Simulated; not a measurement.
# Cu2As2Mg2Ir6Hf2, r2SCAN: a self-consistent calculation at fixed positions

Program: an electronic-structure code (development build), plane waves with its own PAW datasets. The cell is a stack of two films. It was generated, and needn't be a real material.

## Input

Lengths are in Å, energies in eV and positions fractional. Keys for the starting density, mixing and convergence are left out.

```yaml
crystal:
  lattice:
    - [4.0184, -0.108578, 0.054965]
    - [0.108578, -3.957977, 0.02761]
    - [0.197816, -0.099366, 14.693935]
  atoms:
    - { symbol: Cu, position: [0.11761, 0.37655, 0.216547] }
    - { symbol: Cu, position: [0.664597, 0.872827, 0.22212] }
    - { symbol: As, position: [0.125051, 0.866297, 0.070174] }
    - { symbol: As, position: [0.617968, 0.352974, 0.368464] }
    - { symbol: Mg, position: [0.139687, 0.839789, 0.328709] }
    - { symbol: Mg, position: [0.642003, 0.348606, 0.108055] }
    - { symbol: Ir, position: [0.726157, 0.018441, 0.513823] }
    - { symbol: Ir, position: [0.727667, 0.013089, 0.78559] }
    - { symbol: Ir, position: [0.228118, 0.004362, 0.65465] }
    - { symbol: Ir, position: [0.22938, 0.991315, 0.92592] }
    - { symbol: Ir, position: [0.223177, 0.516551, 0.510685] }
    - { symbol: Ir, position: [0.248858, 0.50789, 0.789669] }
    - { symbol: Hf, position: [0.715333, 0.514947, 0.652167] }
    - { symbol: Hf, position: [0.7351, 0.515275, 0.929323] }
kpoints:
  mp_grid: { grid: [5, 5, 2], shift: [0.5, 0.0, 0.5] }
magnetization:
  spin_polarized: false
scf:
  occupations: { method: fermi_dirac, width: 0.0108 }
  lower_state_search: "off"
hamiltonian:
  pseudopotentials: { kind: paw }
  xc: r2scan
basis:
  ecutwfc: 500
```

## Result

- Free energy: -130005.6885 eV per cell, -9286.1206 eV per atom (its zero depends on the PAW datasets)
- Energy extrapolated to zero smearing: -130005.6860 eV per cell
- Valence electrons: 242
- k-points at the start of the run: 25
- Spin: not polarised

Electrons near each atom are the smooth valence density's integral over a sphere (radii in Å: Cu 1.40, As 1.40, Mg 1.40, Ir 1.40, Hf 1.40). The spheres may overlap, only waves up to 11 Å⁻¹ are summed, and the values aren't ionic charges.

| Atom | Electrons |
|---|---|
| Cu 1 | 18.50 |
| Cu 2 | 18.51 |
| As 3 | 14.39 |
| As 4 | 14.04 |
| Mg 5 | 9.10 |
| Mg 6 | 9.21 |
| Ir 7 | 15.94 |
| Ir 8 | 16.10 |
| Ir 9 | 16.05 |
| Ir 10 | 16.32 |
| Ir 11 | 15.89 |
| Ir 12 | 16.09 |
| Hf 13 | 24.15 |
| Hf 14 | 24.02 |

Long-wave Fourier components of the smooth valence density, as its integral over the cell times exp(-iG·r), in electrons:

| h k l | d, Å | Re | Im |
|---|---|---|---|
| 0 0 1 | 14.689 | 1.93 | 19.1 |
| 0 0 2 | 7.345 | -15.2 | -8.44 |
| 0 0 3 | 4.896 | -3.59 | 30.9 |
| 1 0 0 | 4.013 | -0.96 | 18.0 |
| 0 1 0 | 3.953 | -15.4 | 3.57 |
| 1 0 1 | 3.897 | 3.21 | -8.61 |
| 1 0 -1 | 3.845 | 14.2 | 3.32 |
| 0 1 1 | 3.830 | 0.17 | -0.79 |
| 0 1 -1 | 3.805 | 5.89 | 14.8 |
| 0 0 4 | 3.672 | 4.31 | 23.3 |
| 1 0 2 | 3.562 | 1.03 | -7.22 |
| 0 1 2 | 3.500 | 1.49 | -1.21 |
| 1 0 -2 | 3.483 | 1.21 | 4.42 |
| 0 1 -2 | 3.463 | -3.75 | 4.92 |

This state isn't known to be the ground state.
